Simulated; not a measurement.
# PdH, r2SCAN: a self-consistent calculation at fixed positions

Program: an electronic-structure code (development build), plane waves with its own PAW datasets. The cell is strained, with displaced atoms. It was generated, and needn't be a real material.

## Input

Lengths are in Å, energies in eV and positions fractional. Keys for the starting density, mixing and convergence are left out.

```yaml
crystal:
  lattice:
    - [-0.056456, 2.146201, 2.082895]
    - [1.97266, -0.017036, 2.043475]
    - [1.967092, 2.101213, -0.011468]
  atoms:
    - { symbol: Pd, position: [0.072205, 0.910301, 0.989919] }
    - { symbol: H, position: [0.413633, 0.533903, 0.521212] }
kpoints:
  mp_grid: { grid: [7, 7, 7], shift: [0.0, 0.0, 0.5] }
magnetization:
  spin_polarized: false
scf:
  occupations: { method: gaussian, width: 0.0566 }
  lower_state_search: "off"
hamiltonian:
  pseudopotentials: { kind: paw }
  xc: r2scan
basis:
  ecutwfc: 500
```

## Result

- Free energy: -7001.7769 eV per cell, -3500.8884 eV per atom (its zero depends on the PAW datasets)
- Energy extrapolated to zero smearing: -7001.7763 eV per cell
- Valence electrons: 19
- k-points at the start of the run: 172
- Spin: not polarised

Electrons near each atom are the smooth valence density's integral over a sphere (radii in Å: Pd 1.40, H 0.66). The spheres may overlap, only waves up to 11 Å⁻¹ are summed, and the values aren't ionic charges.

| Atom | Electrons |
|---|---|
| Pd 1 | 17.46 |
| H 2 | 0.66 |

Long-wave Fourier components of the smooth valence density, as the integral over the cell of the density times exp(-iG·r), in electrons:

| h k l | d, Å | Re | Im |
|---|---|---|---|
| 1 0 0 | 2.438 | 8.17 | -4.51 |
| 0 1 0 | 2.376 | 7.38 | 5.12 |
| 0 0 1 | 2.369 | 8.80 | 0.68 |
| 1 1 1 | 2.349 | 8.58 | 1.50 |
| 1 0 1 | 2.131 | 7.92 | -2.92 |
| 1 1 0 | 2.068 | 8.14 | 0.99 |
| 0 1 1 | 1.997 | 6.36 | 4.21 |
| 2 1 1 | 1.494 | 4.17 | -0.99 |
| 1 -1 0 | 1.479 | 2.29 | -3.31 |
| 0 1 -1 | 1.475 | 3.77 | 1.92 |
| 1 0 -1 | 1.455 | 3.55 | -1.78 |
| 1 1 2 | 1.436 | 3.89 | 0.88 |
| 1 2 1 | 1.419 | 2.90 | 2.43 |
| 2 0 1 | 1.292 | 1.72 | -2.14 |

This state isn't known to be the ground state.
